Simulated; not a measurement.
# Li2F8Hf, r2SCAN: a self-consistent calculation at fixed positions

Program: an electronic-structure code (development build), plane waves with its own PAW datasets. The cell is a crystal's, with a point defect. It was generated, and needn't be a real material.

## Input

Lengths are in Å, energies in eV and positions fractional. Keys for the starting density, mixing and convergence are left out.

```yaml
crystal:
  lattice:
    - [0.003805, 5.267109, -0.006889]
    - [5.218321, 0.003805, -0.00778]
    - [2.619081, 2.642557, -5.336135]
  atoms:
    - { symbol: Li, position: [0.492247, 0.477206, 0.990045] }
    - { symbol: F, position: [0.541146, 0.667625, 0.221837] }
    - { symbol: F, position: [0.329501, 0.744225, 0.815812] }
    - { symbol: F, position: [0.23506, 0.106126, 0.206353] }
    - { symbol: F, position: [0.88745, 0.448034, 0.829049] }
    - { symbol: F, position: [0.996144, 0.634372, 0.364855] }
    - { symbol: F, position: [0.393714, 0.377226, 0.661969] }
    - { symbol: F, position: [0.664438, 0.993794, 0.372587] }
    - { symbol: F, position: [0.963785, 0.984385, 0.664949] }
    - { symbol: Hf, position: [0.256369, 0.767873, 0.492288] }
    - { symbol: Li, position: [0.760889, 0.241266, 0.519198] }
kpoints:
  mp_grid: { grid: [4, 4, 4], shift: [0.5, 0.5, 0.5] }
magnetization:
  spin_polarized: false
scf:
  occupations: { method: fermi_dirac }
  lower_state_search: "off"
hamiltonian:
  pseudopotentials: { kind: paw }
  xc: r2scan
basis:
  ecutwfc: 500
```

## Result

- Free energy: -22628.5214 eV per cell, -2057.1383 eV per atom (its zero depends on the PAW datasets)
- Energy extrapolated to zero smearing: -22628.2933 eV per cell
- Valence electrons: 88
- k-points at the start of the run: 32
- Spin: not polarised

Electrons near each atom are the smooth valence density's integral over a sphere (radii in Å: Li 1.40, F 0.96, Hf 1.40). The spheres may overlap, only waves up to 11 Å⁻¹ are summed, and the values aren't ionic charges.

| Atom | Electrons |
|---|---|
| Li 1 | 3.28 |
| F 2 | 6.66 |
| F 3 | 6.61 |
| F 4 | 6.71 |
| F 5 | 6.61 |
| F 6 | 6.65 |
| F 7 | 6.62 |
| F 8 | 6.64 |
| F 9 | 6.67 |
| Hf 10 | 24.04 |
| Li 11 | 3.09 |

Long-wave Fourier components of the smooth valence density, as its integral over the cell times exp(-iG·r), in electrons:

| h k l | d, Å | Re | Im |
|---|---|---|---|
| 0 0 1 | 5.329 | -28.8 | -0.05 |
| 1 0 1 | 4.727 | -1.94 | 20.1 |
| 1 0 0 | 4.717 | -2.27 | -22.1 |
| 0 1 1 | 4.692 | -3.34 | -26.2 |
| 0 1 0 | 4.681 | -0.12 | 25.6 |
| 1 1 1 | 3.710 | -20.9 | 1.20 |
| 1 -1 0 | 3.704 | -16.4 | 0.27 |
| 1 1 2 | 3.050 | 17.5 | -1.20 |
| 1 -1 -1 | 3.042 | 17.5 | 1.54 |
| 1 -1 1 | 3.041 | 16.2 | -1.65 |
| 1 1 0 | 3.039 | 20.6 | -3.64 |
| 1 0 2 | 2.949 | -5.94 | -5.38 |
| 1 0 -1 | 2.942 | -4.77 | 6.76 |
| 0 1 2 | 2.941 | -10.3 | 6.29 |

This state isn't known to be the ground state.
